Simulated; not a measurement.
# LaSiAl2Ru2, a composed functional: a self-consistent calculation at fixed positions

Program: an electronic-structure code (development build), plane waves with its own PAW datasets. The cell is a known structure type with other elements put in, at an estimated volume. It was generated, and needn't be a real material.

## Input

Lengths are in Å, energies in eV and positions fractional. Keys for the starting density, mixing and convergence are left out.

```yaml
crystal:
  lattice:
    - [4.2999, 0.0, 0.0]
    - [0.0, 4.2999, 0.0]
    - [0.0, 0.0, 5.781504]
  atoms:
    - { symbol: La, position: [0.0, 0.0, 0.5] }
    - { symbol: Si, position: [0.0, 0.0, 0.0] }
    - { symbol: Al, position: [0.5, 0.5, 0.2537] }
    - { symbol: Al, position: [0.5, 0.5, 0.7463] }
    - { symbol: Ru, position: [0.0, 0.5, 0.0] }
    - { symbol: Ru, position: [0.5, 0.0, 0.0] }
kpoints:
  mp_grid: { grid: [4, 4, 3], shift: [0.5, 0.5, 0.5] }
magnetization:
  spin_polarized: false
scf:
  occupations: { method: fermi_dirac }
  lower_state_search: "off"
hamiltonian:
  pseudopotentials: { kind: paw }
  xc: { exchange: { rpbe: 0.33, rpw86: 0.67 }, correlation: vwn5 }
basis:
  ecutwfc: 420
```

## Result

- Free energy: -20053.7746 eV per cell, -3342.2958 eV per atom (its zero depends on the PAW datasets)
- Energy extrapolated to zero smearing: -20053.7299 eV per cell
- Valence electrons: 53
- k-points at the start of the run: 6
- Spin: not polarised

Electrons near each atom are the smooth valence density's integral over a sphere (radii in Å: La 1.40, Si 1.40, Al 1.40, Ru 1.40). The spheres may overlap, only waves up to 11 Å⁻¹ are summed, and the values aren't ionic charges.

| Atom | Electrons |
|---|---|
| La 1 | 8.28 |
| Si 2 | 5.04 |
| Al 3 | 2.29 |
| Al 4 | 2.29 |
| Ru 5 | 15.69 |
| Ru 6 | 15.69 |

Long-wave Fourier components of the smooth valence density, as its integral over the cell times exp(-iG·r), in electrons:

| h k l | d, Å | Re | Im |
|---|---|---|---|
| 0 0 1 | 5.782 | 22.4 | 0.00 |
| 0 1 0 | 4.300 | 5.86 | 0.00 |
| 1 0 0 | 4.300 | 5.86 | 0.00 |
| 0 1 1 | 3.450 | -3.33 | 0.00 |
| 0 1 -1 | 3.450 | -3.33 | 0.00 |
| 1 0 1 | 3.450 | -3.33 | 0.00 |
| 1 0 -1 | 3.450 | -3.33 | 0.00 |
| 1 1 0 | 3.041 | -13.4 | 0.00 |
| 1 -1 0 | 3.041 | -13.4 | 0.00 |
| 0 0 2 | 2.891 | 22.5 | 0.00 |
| 1 1 1 | 2.691 | -19.9 | 0.00 |
| 1 1 -1 | 2.691 | -19.9 | 0.00 |
| 1 -1 1 | 2.691 | -19.9 | 0.00 |
| 1 -1 -1 | 2.691 | -19.9 | 0.00 |

This state isn't known to be the ground state.
